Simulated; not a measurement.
# Sr2Co2O6, r2SCAN +U: a self-consistent calculation at fixed positions

Program: an electronic-structure code (development build), plane waves with its own PAW datasets. The cell matches entry 1551939 of the Crystallography Open Database, at 1.012 times its volume per atom.

## Input

Lengths are in Å, energies in eV and positions fractional. Keys for the starting density, mixing and convergence are left out.

```yaml
crystal:
  lattice:
    - [3.84374672, 0.0, 0.0]
    - [0.0, 7.68749345, 0.0]
    - [0.0, 0.0, 3.84374672]
  atoms:
    - { symbol: Sr, position: [0.0, 0.0, 0.0] }
    - { symbol: Sr, position: [0.0, 0.5, 0.0] }
    - { symbol: Co, position: [0.5, 0.25, 0.5] }
    - { symbol: Co, position: [0.5, 0.75, 0.5] }
    - { symbol: O, position: [0.5, 0.25, 0.0] }
    - { symbol: O, position: [0.5, 0.75, 0.0] }
    - { symbol: O, position: [0.0, 0.25, 0.5] }
    - { symbol: O, position: [0.0, 0.75, 0.5] }
    - { symbol: O, position: [0.5, 0.0, 0.5] }
    - { symbol: O, position: [0.5, 0.5, 0.5] }
kpoints:
  mp_grid: { grid: [5, 3, 5], shift: [0.0, 0.5, 0.0] }
magnetization:
  spin_polarized: true
scf:
  occupations: { method: gaussian, width: 0.1208 }
hamiltonian:
  pseudopotentials: { kind: paw }
  xc: r2scan
  hubbard:
    projectors: all-electron-ortho-atomic
    sites: [{ species: Co, l: d, u_eff: 6.82 }]
basis:
  ecutwfc: 500
```

## Result

- Free energy: -20782.2661 eV per cell, -2078.2266 eV per atom (its zero depends on the PAW datasets)
- Energy extrapolated to zero smearing: -20782.2546 eV per cell
- Valence electrons: 90
- k-points at the start of the run: 38 (the crystal's symmetry wasn't imposed)
- Spin: collinear
- Total spin moment of the cell: about 2.0 μB

Electrons near each atom are the smooth valence density's integral over a sphere (radii in Å: Sr 1.40, Co 1.39, O 0.95). The spheres may overlap, only waves up to 11 Å⁻¹ are summed, and the values aren't ionic charges. The spin moments are the program's own, from other spheres that don't overlap.

| Atom | Electrons | Spin moment, μB |
|---|---|---|
| Sr 1 | 8.00 | 0.01 |
| Sr 2 | 8.00 | 0.01 |
| Co 3 | 17.57 | 2.18 |
| Co 4 | 17.57 | 2.18 |
| O 5 | 5.67 | -0.44 |
| O 6 | 5.67 | -0.44 |
| O 7 | 5.67 | -0.44 |
| O 8 | 5.67 | -0.44 |
| O 9 | 5.67 | -0.43 |
| O 10 | 5.67 | -0.43 |

Long-wave Fourier components of the smooth valence density, as its integral over the cell times exp(-iG·r), in electrons:

| h k l | d, Å | Re | Im |
|---|---|---|---|
| 0 2 0 | 3.844 | -25.5 | 0.00 |
| 0 0 1 | 3.844 | -25.6 | 0.00 |
| 1 0 0 | 3.844 | -25.6 | 0.00 |
| 0 1 1 | 3.438 | 0.00 | -0.02 |
| 0 1 -1 | 3.438 | 0.00 | 0.02 |
| 0 2 1 | 2.718 | 23.2 | 0.00 |
| 0 2 -1 | 2.718 | 23.2 | 0.00 |
| 1 2 0 | 2.718 | 23.3 | 0.00 |
| 1 -2 0 | 2.718 | 23.2 | 0.00 |
| 1 0 1 | 2.718 | 23.2 | 0.00 |
| 1 0 -1 | 2.718 | 23.2 | 0.00 |
| 1 1 1 | 2.562 | 0.00 | 0.06 |
| 1 1 -1 | 2.562 | 0.00 | -0.06 |
| 1 -1 1 | 2.562 | 0.00 | -0.03 |

This state isn't known to be the ground state.
